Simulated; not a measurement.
# B2Ag2La2, r2SCAN: a self-consistent calculation at fixed positions

Program: an electronic-structure code (development build), plane waves with its own PAW datasets. The cell is a known structure type with other elements put in, at an estimated volume. It was generated, and needn't be a real material.

## Input

Lengths are in Å, energies in eV and positions fractional. Keys for the starting density, mixing and convergence are left out.

```yaml
crystal:
  lattice:
    - [4.362289, 0.0, 0.0]
    - [-2.181145, 3.777857, 0.0]
    - [0.0, 0.0, 7.280023]
  atoms:
    - { symbol: B, position: [0.3333, 0.6667, 0.25] }
    - { symbol: B, position: [0.6666, 0.3333, 0.75] }
    - { symbol: Ag, position: [0.3333, 0.6667, 0.75] }
    - { symbol: Ag, position: [0.6666, 0.3333, 0.25] }
    - { symbol: La, position: [0.0, 0.0, 0.0] }
    - { symbol: La, position: [0.0, 0.0, 0.5] }
kpoints:
  mp_grid: { grid: [5, 5, 3], shift: [0.0, 0.0, 0.5] }
magnetization:
  spin_polarized: false
scf:
  occupations: { method: fermi_dirac }
  lower_state_search: "off"
hamiltonian:
  pseudopotentials: { kind: paw }
  xc: r2scan
basis:
  ecutwfc: 500
```

## Result

- Free energy: -28049.3875 eV per cell, -4674.8979 eV per atom (its zero depends on the PAW datasets)
- Energy extrapolated to zero smearing: -28049.2996 eV per cell
- Valence electrons: 66
- k-points at the start of the run: 18
- Spin: not polarised

Electrons near each atom are the smooth valence density's integral over a sphere (radii in Å: B 1.15, Ag 1.40, La 1.40). The spheres may overlap, only waves up to 11 Å⁻¹ are summed, and the values aren't ionic charges.

| Atom | Electrons |
|---|---|
| B 1 | 2.38 |
| B 2 | 2.38 |
| Ag 3 | 18.25 |
| Ag 4 | 18.25 |
| La 5 | 8.21 |
| La 6 | 8.21 |

Long-wave Fourier components of the smooth valence density, as its integral over the cell times exp(-iG·r), in electrons:

| h k l | d, Å | Re | Im |
|---|---|---|---|
| 0 1 0 | 3.778 | -5.34 | 0.00 |
| 1 -1 0 | 3.778 | -5.35 | -0.01 |
| 1 0 0 | 3.778 | -5.35 | -0.01 |
| 0 0 2 | 3.640 | -21.5 | 0.00 |
| 0 1 1 | 3.353 | -20.8 | 0.00 |
| 0 1 -1 | 3.353 | 20.8 | 0.00 |
| 1 0 1 | 3.353 | 20.8 | 0.01 |
| 1 0 -1 | 3.353 | -20.8 | -0.01 |
| 1 -1 1 | 3.353 | -20.8 | -0.01 |
| 1 -1 -1 | 3.353 | 20.8 | 0.01 |
| 0 1 2 | 2.621 | 18.5 | 0.00 |
| 0 1 -2 | 2.621 | 18.5 | 0.00 |
| 1 0 2 | 2.621 | 18.5 | 0.00 |
| 1 0 -2 | 2.621 | 18.5 | 0.00 |

This state isn't known to be the ground state.
